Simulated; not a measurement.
# Cu3NbS3Pb, PBE: a self-consistent calculation at fixed positions

Program: an electronic-structure code (development build), plane waves with its own PAW datasets. The cell is a crystal's, with a point defect. It was generated, and needn't be a real material.

## Input

Lengths are in Å, energies in eV and positions fractional. Keys for the starting density, mixing and convergence are left out.

```yaml
crystal:
  lattice:
    - [5.785411, -0.046361, 0.163739]
    - [-0.046361, 5.523231, 0.089623]
    - [0.163739, 0.089623, 5.666605]
  atoms:
    - { symbol: Cu, position: [0.481792, 0.984889, 0.017861] }
    - { symbol: Cu, position: [0.956095, 0.504978, 0.031393] }
    - { symbol: Cu, position: [0.013225, 0.001292, 0.482307] }
    - { symbol: Nb, position: [0.007833, 0.988937, 0.99058] }
    - { symbol: S, position: [0.224847, 0.264227, 0.219827] }
    - { symbol: S, position: [0.233707, 0.747545, 0.778179] }
    - { symbol: S, position: [0.761997, 0.743517, 0.260827] }
    - { symbol: Pb, position: [0.780978, 0.239102, 0.749853] }
kpoints:
  mp_grid: { grid: [3, 3, 3], shift: [0.0, 0.5, 0.0] }
magnetization:
  spin_polarized: false
scf:
  occupations: { method: methfessel_paxton, width: 0.1992 }
  lower_state_search: "off"
hamiltonian:
  pseudopotentials: { kind: paw }
  xc: pbe
total_charge: -1
basis:
  ecutwfc: 420
```

## Result

- Free energy: -39031.7929 eV per cell, -4878.9741 eV per atom (its zero depends on the PAW datasets)
- Energy extrapolated to zero smearing: -39031.7858 eV per cell
- Valence electrons: 103
- k-points at the start of the run: 14
- Spin: not polarised

Electrons near each atom are the smooth valence density's integral over a sphere (radii in Å: Cu 1.40, Nb 1.40, S 1.32, Pb 1.40). The spheres may overlap, only waves up to 11 Å⁻¹ are summed, and the values aren't ionic charges.

| Atom | Electrons |
|---|---|
| Cu 1 | 18.53 |
| Cu 2 | 18.99 |
| Cu 3 | 18.75 |
| Nb 4 | 11.96 |
| S 5 | 5.45 |
| S 6 | 5.53 |
| S 7 | 5.49 |
| Pb 8 | 12.58 |

Long-wave Fourier components of the smooth valence density, as its integral over the cell times exp(-iG·r), in electrons:

| h k l | d, Å | Re | Im |
|---|---|---|---|
| 1 0 0 | 5.778 | 31.4 | 7.45 |
| 0 0 1 | 5.657 | 29.0 | 0.09 |
| 0 1 0 | 5.521 | 27.8 | -3.88 |
| 1 0 1 | 4.164 | -12.9 | 0.62 |
| 1 -1 0 | 4.027 | -12.3 | -4.79 |
| 0 1 1 | 4.017 | -1.04 | 3.69 |
| 1 1 0 | 3.956 | -0.82 | -9.42 |
| 1 0 -1 | 3.931 | -2.68 | 2.91 |
| 0 1 -1 | 3.888 | -13.3 | 1.26 |
| 1 1 1 | 3.342 | -37.2 | 15.5 |
| 1 -1 1 | 3.306 | -39.6 | -18.0 |
| 1 -1 -1 | 3.256 | -34.3 | 8.80 |
| 1 1 -1 | 3.151 | -35.3 | -24.5 |
| 2 0 0 | 2.889 | 32.9 | 9.57 |

This state isn't known to be the ground state.
